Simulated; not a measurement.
# Ta, r2SCAN: a self-consistent calculation at fixed positions

Program: an electronic-structure code (development build), plane waves with its own PAW datasets. The cell matches entry 1541266 of the Crystallography Open Database, at 0.989 times its volume per atom.

## Input

Lengths are in Å, energies in eV and positions fractional. Keys for the starting density, mixing and convergence are left out.

```yaml
crystal:
  lattice:
    - [-1.645128, 1.645128, 1.645128]
    - [1.645128, -1.645128, 1.645128]
    - [1.645128, 1.645128, -1.645128]
  atoms:
    - { symbol: Ta, position: [0.0, 0.0, 0.0] }
kpoints:
  mp_grid: { grid: [8, 8, 8], shift: [0.0, 0.0, 0.0] }
magnetization:
  spin_polarized: false
scf:
  occupations: { method: fermi_dirac }
  lower_state_search: "off"
hamiltonian:
  pseudopotentials: { kind: paw }
  xc: r2scan
basis:
  ecutwfc: 500
```

## Result

- Free energy: -9944.3508 eV per cell, -9944.3508 eV per atom (its zero depends on the PAW datasets)
- Energy extrapolated to zero smearing: -9944.3325 eV per cell
- Valence electrons: 13
- k-points at the start of the run: 29
- Spin: not polarised

Electrons near each atom are the smooth valence density's integral over a sphere (radii in Å: Ta 1.40). The spheres may overlap, only waves up to 11 Å⁻¹ are summed, and the values aren't ionic charges.

| Atom | Electrons |
|---|---|
| Ta 1 | 11.39 |

Long-wave Fourier components of the smooth valence density, as its integral over the cell times exp(-iG·r), in electrons:

| h k l | d, Å | Re | Im |
|---|---|---|---|
| 0 0 1 | 2.327 | 4.55 | 0.00 |
| 0 1 0 | 2.327 | 4.55 | 0.00 |
| 0 1 -1 | 2.327 | 4.55 | 0.00 |
| 1 0 0 | 2.327 | 4.55 | 0.00 |
| 1 0 -1 | 2.327 | 4.55 | 0.00 |
| 1 -1 0 | 2.327 | 4.55 | 0.00 |
| 1 -1 -1 | 1.645 | 2.14 | 0.00 |
| 1 1 -1 | 1.645 | 2.14 | 0.00 |
| 1 -1 1 | 1.645 | 2.14 | 0.00 |
| 0 1 1 | 1.343 | 0.98 | 0.00 |
| 0 1 -2 | 1.343 | 0.98 | 0.00 |
| 0 2 -1 | 1.343 | 0.98 | 0.00 |
| 1 0 1 | 1.343 | 0.98 | 0.00 |
| 1 0 -2 | 1.343 | 0.98 | 0.00 |

This state isn't known to be the ground state.
